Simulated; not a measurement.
# Ag2Yb2, PBE: a self-consistent calculation at fixed positions

Program: an electronic-structure code (development build), plane waves with its own PAW datasets. The cell is strained, with displaced atoms. It was generated, and needn't be a real material.

## Input

Lengths are in Å, energies in eV and positions fractional. Keys for the starting density, mixing and convergence are left out.

```yaml
crystal:
  lattice:
    - [7.520623, 0.128627, -0.170952]
    - [0.064314, 3.766623, -0.056945]
    - [-0.085476, -0.056945, 3.638279]
  atoms:
    - { symbol: Ag, position: [0.998173, 0.007646, 0.010486] }
    - { symbol: Ag, position: [0.50201, 0.992711, 0.991945] }
    - { symbol: Yb, position: [0.251302, 0.521568, 0.506814] }
    - { symbol: Yb, position: [0.751369, 0.509002, 0.505082] }
kpoints:
  mp_grid: { grid: [3, 5, 5], shift: [0.0, 0.0, 0.0] }
magnetization:
  spin_polarized: false
scf:
  occupations: { method: fermi_dirac }
  lower_state_search: "off"
hamiltonian:
  pseudopotentials: { kind: paw }
  xc: pbe
basis:
  ecutwfc: 420
```

## Result

- Free energy: -42772.4544 eV per cell, -10693.1136 eV per atom (its zero depends on the PAW datasets)
- Energy extrapolated to zero smearing: -42772.3240 eV per cell
- Valence electrons: 86
- k-points at the start of the run: 38
- Spin: not polarised

Electrons near each atom are the smooth valence density's integral over a sphere (radii in Å: Ag 1.40, Yb 1.40). The spheres may overlap, only waves up to 11 Å⁻¹ are summed, and the values aren't ionic charges.

| Atom | Electrons |
|---|---|
| Ag 1 | 18.05 |
| Ag 2 | 18.05 |
| Yb 3 | 21.98 |
| Yb 4 | 21.98 |

Long-wave Fourier components of the smooth valence density, as its integral over the cell times exp(-iG·r), in electrons:

| h k l | d, Å | Re | Im |
|---|---|---|---|
| 1 0 0 | 7.511 | 0.01 | 0.43 |
| 0 1 0 | 3.764 | -7.59 | 3.51 |
| 2 0 0 | 3.756 | -7.77 | 0.59 |
| 0 0 1 | 3.634 | -7.72 | 1.14 |
| 1 1 0 | 3.410 | 1.37 | -1.11 |
| 1 0 -1 | 3.331 | -0.21 | 1.91 |
| 1 -1 0 | 3.321 | -1.37 | 1.48 |
| 1 0 1 | 3.215 | 0.17 | -1.24 |
| 2 1 0 | 2.704 | 53.7 | -3.51 |
| 2 0 -1 | 2.673 | 53.4 | 0.78 |
| 0 1 -1 | 2.654 | 53.2 | -1.63 |
| 2 -1 0 | 2.616 | 52.4 | 2.38 |
| 0 1 1 | 2.576 | 51.6 | -4.15 |
| 2 0 1 | 2.554 | 51.6 | -1.79 |

This state isn't known to be the ground state.
